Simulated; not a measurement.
# Ta2S4Sn2, r2SCAN0: a self-consistent calculation at fixed positions

Program: an electronic-structure code (development build), plane waves with its own PAW datasets. The cell matches entry 1524322 of the Crystallography Open Database, at 1.043 times its volume per atom.

## Input

Lengths are in Å, energies in eV and positions fractional. Keys for the starting density, mixing and convergence are left out.

```yaml
crystal:
  lattice:
    - [1.672073, 2.896114, 0.0]
    - [-1.672073, 2.896114, 0.0]
    - [0.0, 0.0, 17.643466]
  atoms:
    - { symbol: Ta, position: [0.3333, 0.3334, 0.25] }
    - { symbol: Ta, position: [0.6666, 0.6667, 0.75] }
    - { symbol: S, position: [0.0, 0.0, 0.16] }
    - { symbol: S, position: [0.0, 0.0, 0.66] }
    - { symbol: S, position: [0.0, 0.0, 0.34] }
    - { symbol: S, position: [0.0, 0.0, 0.84] }
    - { symbol: Sn, position: [0.0, 0.0, 0.0] }
    - { symbol: Sn, position: [0.0, 0.0, 0.5] }
kpoints:
  mp_grid: { grid: [4, 4, 1], shift: [0, 0, 0] }
magnetization:
  spin_polarized: false
scf:
  occupations: { method: fermi_dirac }
hamiltonian:
  pseudopotentials: { kind: paw }
  xc: r2scan0
basis:
  ecutwfc: 500
```

## Result

The hybrid ran on the mesh above. Its free energy and density were then corrected to a 6×6×1 mesh, by adding the change that an r2SCAN run showed between the two meshes.

- Free energy: -35586.8666 eV per cell, -4448.3583 eV per atom (its zero depends on the PAW datasets)
- Valence electrons: 78
- k-points at the start of the run: 7
- Spin: not polarised

Electrons near each atom are the smooth valence density's integral over a sphere (radii in Å: Ta 1.40, S 1.32, Sn 1.40). The spheres may overlap, only waves up to 11 Å⁻¹ are summed, and the values aren't ionic charges.

| Atom | Electrons |
|---|---|
| Ta 1 | 11.21 |
| Ta 2 | 11.21 |
| S 3 | 5.53 |
| S 4 | 5.53 |
| S 5 | 5.53 |
| S 6 | 5.53 |
| Sn 7 | 12.04 |
| Sn 8 | 12.04 |

Long-wave Fourier components of the smooth valence density, as its integral over the cell times exp(-iG·r), in electrons:

| h k l | d, Å | Re | Im |
|---|---|---|---|
| 0 0 2 | 8.822 | -7.22 | 0.00 |
| 0 0 4 | 4.411 | 28.7 | 0.00 |
| 0 0 6 | 2.941 | 13.4 | 0.00 |
| 0 1 0 | 2.896 | 19.2 | 0.00 |
| 1 0 0 | 2.896 | 19.2 | 0.00 |
| 1 1 0 | 2.896 | 19.3 | 0.00 |
| 0 1 1 | 2.858 | -10.6 | 0.00 |
| 0 1 -1 | 2.858 | 10.6 | 0.00 |
| 1 0 1 | 2.858 | -10.6 | 0.00 |
| 1 0 -1 | 2.858 | 10.6 | 0.00 |
| 1 1 1 | 2.858 | 10.6 | 0.00 |
| 1 1 -1 | 2.858 | -10.6 | 0.00 |
| 0 1 2 | 2.752 | 17.0 | 0.00 |
| 0 1 -2 | 2.752 | 17.0 | 0.00 |

This state isn't known to be the ground state.
